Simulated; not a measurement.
# O6Ga2Ba6P2, r2SCAN: a self-consistent calculation at fixed positions

Program: an electronic-structure code (development build), plane waves with its own PAW datasets. The cell is a known structure type with other elements put in, at an estimated volume. It was generated, and needn't be a real material.

## Input

Lengths are in Å, energies in eV and positions fractional. Keys for the starting density, mixing and convergence are left out.

```yaml
crystal:
  lattice:
    - [2.78741, 4.827934, 0.0]
    - [-2.78741, 4.827934, 0.0]
    - [0.0, 0.0, 13.684756]
  atoms:
    - { symbol: O, position: [0.5198, 0.5198, 0.25] }
    - { symbol: O, position: [0.4802, 0.0396, 0.75] }
    - { symbol: O, position: [0.9604, 0.5198, 0.25] }
    - { symbol: O, position: [0.4802, 0.4802, 0.75] }
    - { symbol: O, position: [0.5198, 0.9604, 0.25] }
    - { symbol: O, position: [0.0396, 0.4802, 0.75] }
    - { symbol: Ga, position: [0.3333, 0.3334, 0.75] }
    - { symbol: Ga, position: [0.6666, 0.6667, 0.25] }
    - { symbol: Ba, position: [0.3333, 0.3334, 0.09766] }
    - { symbol: Ba, position: [0.6666, 0.6667, 0.59766] }
    - { symbol: Ba, position: [0.3333, 0.3334, 0.40234] }
    - { symbol: Ba, position: [0.6667, 0.6667, 0.90234] }
    - { symbol: Ba, position: [0.0, 0.0, 0.25] }
    - { symbol: Ba, position: [0.0, 0.0, 0.75] }
    - { symbol: P, position: [0.0, 0.0, 0.0] }
    - { symbol: P, position: [0.0, 0.0, 0.5] }
kpoints:
  mp_grid: { grid: [4, 4, 2], shift: [0.0, 0.0, 0.0] }
magnetization:
  spin_polarized: false
scf:
  occupations: { method: fermi_dirac }
  lower_state_search: "off"
hamiltonian:
  pseudopotentials: { kind: paw }
  xc: r2scan
basis:
  ecutwfc: 500
```

## Result

- Free energy: -48294.6472 eV per cell, -3018.4155 eV per atom (its zero depends on the PAW datasets)
- Energy extrapolated to zero smearing: -48294.6472 eV per cell
- Valence electrons: 132
- k-points at the start of the run: 20
- Spin: not polarised

Electrons near each atom are the smooth valence density's integral over a sphere (radii in Å: O 0.95, Ga 1.40, Ba 1.40, P 1.39). The spheres may overlap, only waves up to 11 Å⁻¹ are summed, and the values aren't ionic charges.

| Atom | Electrons |
|---|---|
| O 1 | 6.16 |
| O 2 | 6.16 |
| O 3 | 6.16 |
| O 4 | 6.16 |
| O 5 | 6.16 |
| O 6 | 6.16 |
| Ga 7 | 18.60 |
| Ga 8 | 18.60 |
| Ba 9 | 7.35 |
| Ba 10 | 7.35 |
| Ba 11 | 7.35 |
| Ba 12 | 7.35 |
| Ba 13 | 7.42 |
| Ba 14 | 7.42 |
| P 15 | 4.34 |
| P 16 | 4.34 |

Long-wave Fourier components of the smooth valence density, as its integral over the cell times exp(-iG·r), in electrons:

| h k l | d, Å | Re | Im |
|---|---|---|---|
| 0 0 2 | 6.842 | -55.0 | 0.00 |
| 0 1 0 | 4.828 | -14.6 | 0.01 |
| 1 0 0 | 4.828 | -14.6 | -0.01 |
| 1 1 0 | 4.828 | -14.6 | 0.00 |
| 0 1 1 | 4.553 | 11.9 | 0.00 |
| 0 1 -1 | 4.553 | -11.9 | 0.00 |
| 1 0 1 | 4.553 | 11.9 | 0.01 |
| 1 0 -1 | 4.553 | -11.9 | 0.00 |
| 1 1 1 | 4.553 | -11.9 | 0.00 |
| 1 1 -1 | 4.553 | 11.9 | 0.00 |
| 0 1 2 | 3.945 | 13.3 | 0.00 |
| 0 1 -2 | 3.945 | 13.3 | 0.00 |
| 1 0 2 | 3.945 | 13.3 | 0.01 |
| 1 0 -2 | 3.945 | 13.3 | 0.00 |

This state isn't known to be the ground state.
